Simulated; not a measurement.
# CuO2Ca2PdCl, PBE with spin-orbit coupling: a self-consistent calculation at fixed positions

Program: an electronic-structure code (development build), plane waves with its own PAW datasets. The cell is a crystal's, with a point defect. It was generated, and needn't be a real material.

## Input

Lengths are in Å, energies in eV and positions fractional. Keys for the starting density, mixing and convergence are left out.

```yaml
crystal:
  lattice:
    - [-0.002831, 3.776639, -0.005708]
    - [3.774231, -0.002831, 0.016385]
    - [1.853966, 1.897958, -7.356415]
  atoms:
    - { symbol: Cu, position: [0.993562, 0.002832, 0.998286] }
    - { symbol: O, position: [0.512913, 0.99757, 0.997526] }
    - { symbol: O, position: [0.987178, 0.505994, 0.00213] }
    - { symbol: Ca, position: [0.395165, 0.397539, 0.205538] }
    - { symbol: Ca, position: [0.615937, 0.59764, 0.789496] }
    - { symbol: Pd, position: [0.169392, 0.178226, 0.641758] }
    - { symbol: Cl, position: [0.822388, 0.810967, 0.361805] }
kpoints:
  mp_grid: { grid: [5, 5, 3], shift: [0.5, 0.0, 0.0] }
magnetization:
  noncollinear: true
  spin_orbit: true
scf:
  occupations: { method: fermi_dirac }
hamiltonian:
  pseudopotentials: { kind: paw_fr }
  xc: pbe
basis:
  ecutwfc: 420
```

## Result

- Free energy: -19453.1978 eV per cell, -2779.0283 eV per atom (its zero depends on the PAW datasets)
- Energy extrapolated to zero smearing: -19453.1604 eV per cell
- Valence electrons: 76
- k-points at the start of the run: 38
- Spin: spinor wavefunctions, with every site's spin moment under 0.01 μB

Electrons near each atom are the smooth valence density's integral over a sphere (radii in Å: Cu 1.40, O 0.95, Ca 1.40, Pd 1.40, Cl 1.28). The spheres may overlap, only waves up to 11 Å⁻¹ are summed, and the values aren't ionic charges.

| Atom | Electrons |
|---|---|
| Cu 1 | 19.71 |
| O 2 | 5.74 |
| O 3 | 5.73 |
| Ca 4 | 8.58 |
| Ca 5 | 8.67 |
| Pd 6 | 17.26 |
| Cl 7 | 6.25 |

Long-wave Fourier components of the smooth valence density, as its integral over the cell times exp(-iG·r), in electrons:

| h k l | d, Å | Re | Im |
|---|---|---|---|
| 0 0 1 | 7.362 | 19.6 | 8.56 |
| 0 0 2 | 3.681 | 10.7 | -8.75 |
| 0 1 0 | 3.663 | 12.5 | -8.12 |
| 1 0 1 | 3.661 | 11.7 | 10.0 |
| 1 0 0 | 3.655 | 14.0 | -5.93 |
| 0 1 1 | 3.648 | 13.2 | 8.17 |
| 0 1 -1 | 3.004 | 3.62 | 1.21 |
| 1 0 2 | 2.997 | 3.62 | -1.04 |
| 1 0 -1 | 2.989 | 4.12 | 2.17 |
| 0 1 2 | 2.979 | 4.12 | -1.23 |
| 1 -1 0 | 2.672 | 29.0 | 0.58 |
| 1 1 1 | 2.668 | 29.0 | 1.29 |
| 1 -1 1 | 2.518 | -0.05 | 6.25 |
| 1 1 0 | 2.511 | 0.28 | -5.89 |

This state isn't known to be the ground state.
